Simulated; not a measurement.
# Pb2SrSn2, a composed functional: a self-consistent calculation at fixed positions

Program: an electronic-structure code (development build), plane waves with its own PAW datasets. The cell is a known structure type with other elements put in, then strained and with its atoms displaced. It was generated, and needn't be a real material.

## Input

Lengths are in Å, energies in eV and positions fractional. Keys for the starting density, mixing and convergence are left out.

```yaml
crystal:
  lattice:
    - [-0.084144, 4.75091, 0.171814]
    - [4.994852, -0.084144, -0.097276]
    - [2.577386, 2.117845, -5.978235]
  atoms:
    - { symbol: Pb, position: [0.39748, 0.392373, 0.248171] }
    - { symbol: Pb, position: [0.599172, 0.64609, 0.755243] }
    - { symbol: Sr, position: [0.005726, 0.007888, 0.998984] }
    - { symbol: Sn, position: [0.781568, 0.229412, 0.478473] }
    - { symbol: Sn, position: [0.216557, 0.744091, 0.513817] }
kpoints:
  mp_grid: { grid: [4, 4, 3], shift: [0.0, 0.5, 0.5] }
magnetization:
  spin_polarized: false
scf:
  occupations: { method: fermi_dirac, width: 0.0961 }
  lower_state_search: "off"
hamiltonian:
  pseudopotentials: { kind: paw }
  xc: { exchange: pbe, correlation: lyp }
basis:
  ecutwfc: 420
```

## Result

- Free energy: -39364.5325 eV per cell, -7872.9065 eV per atom (its zero depends on the PAW datasets)
- Energy extrapolated to zero smearing: -39364.5009 eV per cell
- Valence electrons: 66
- k-points at the start of the run: 24
- Spin: not polarised

Electrons near each atom are the smooth valence density's integral over a sphere (radii in Å: Pb 1.40, Sr 1.40, Sn 1.40). The spheres may overlap, only waves up to 11 Å⁻¹ are summed, and the values aren't ionic charges.

| Atom | Electrons |
|---|---|
| Pb 1 | 12.30 |
| Pb 2 | 12.31 |
| Sr 3 | 8.00 |
| Sn 4 | 12.45 |
| Sn 5 | 12.41 |

Long-wave Fourier components of the smooth valence density, as its integral over the cell times exp(-iG·r), in electrons:

| h k l | d, Å | Re | Im |
|---|---|---|---|
| 0 0 1 | 6.001 | -15.5 | -0.53 |
| 0 1 1 | 4.671 | -11.9 | 1.35 |
| 0 1 0 | 4.547 | -6.83 | 1.50 |
| 1 0 0 | 4.519 | -5.70 | -0.39 |
| 1 0 1 | 4.305 | -7.90 | -0.26 |
| 1 -1 0 | 3.494 | 4.51 | 3.70 |
| 1 1 1 | 3.382 | 3.90 | -4.48 |
| 0 1 2 | 3.180 | 19.8 | -1.07 |
| 1 0 -1 | 3.170 | 8.70 | 0.08 |
| 1 -1 -1 | 3.128 | 23.4 | -1.15 |
| 0 1 -1 | 3.065 | 16.4 | -1.34 |
| 0 0 2 | 3.000 | 5.38 | 1.16 |
| 1 1 0 | 2.978 | 22.6 | 0.80 |
| 1 0 2 | 2.955 | 15.7 | -0.24 |

This state isn't known to be the ground state.
